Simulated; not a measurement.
# LaSbPt, PBEsol with spin-orbit coupling: a self-consistent calculation at fixed positions

Program: an electronic-structure code (development build), plane waves with its own PAW datasets. The cell is a known structure type with other elements put in, then strained and with its atoms displaced. It was generated, and needn't be a real material.

## Input

Lengths are in Å, energies in eV and positions fractional. Keys for the starting density, mixing and convergence are left out.

```yaml
crystal:
  lattice:
    - [0.02874, 3.320659, 3.340026]
    - [3.334284, 0.02497, 3.343795]
    - [3.304874, 3.295019, 0.05438]
  atoms:
    - { symbol: La, position: [0.509559, 0.513106, 0.488445] }
    - { symbol: Sb, position: [0.030449, 0.051769, 0.025091] }
    - { symbol: Pt, position: [0.287685, 0.20373, 0.257752] }
kpoints:
  mp_grid: { grid: [5, 5, 5], shift: [0.0, 0.0, 0.0] }
magnetization:
  noncollinear: true
  spin_orbit: true
scf:
  occupations: { method: fermi_dirac }
hamiltonian:
  pseudopotentials: { kind: paw_fr }
  xc: pbesol
basis:
  ecutwfc: 420
```

## Result

- Free energy: -24997.2055 eV per cell, -8332.4018 eV per atom (its zero depends on the PAW datasets)
- Energy extrapolated to zero smearing: -24997.2022 eV per cell
- Valence electrons: 44
- k-points at the start of the run: 63
- Spin: spinor wavefunctions, with every site's spin moment under 0.01 μB

Electrons near each atom are the smooth valence density's integral over a sphere (radii in Å: La 1.40, Sb 1.40, Pt 1.40). The spheres may overlap, only waves up to 11 Å⁻¹ are summed, and the values aren't ionic charges.

| Atom | Electrons |
|---|---|
| La 1 | 8.47 |
| Sb 2 | 13.35 |
| Pt 3 | 17.26 |

Long-wave Fourier components of the smooth valence density, as the integral over the cell of the density times exp(-iG·r), in electrons:

| h k l | d, Å | Re | Im |
|---|---|---|---|
| 1 1 1 | 3.858 | 2.48 | 6.94 |
| 0 1 0 | 3.819 | 8.10 | -15.5 |
| 1 0 0 | 3.814 | 1.60 | -14.4 |
| 0 0 1 | 3.774 | 4.11 | -15.1 |
| 1 1 0 | 3.314 | 1.22 | -6.09 |
| 0 1 1 | 3.305 | 1.75 | -7.36 |
| 1 0 1 | 3.295 | 2.36 | 0.09 |
| 1 2 1 | 2.361 | 14.0 | -3.79 |
| 2 1 1 | 2.355 | 14.9 | -7.52 |
| 1 -1 0 | 2.334 | 16.1 | -3.11 |
| 1 1 2 | 2.333 | 15.1 | -5.45 |
| 1 0 -1 | 2.320 | 17.1 | -2.04 |
| 0 1 -1 | 2.319 | 16.5 | 1.19 |
| 2 2 1 | 2.015 | 1.20 | -11.5 |

This state isn't known to be the ground state.
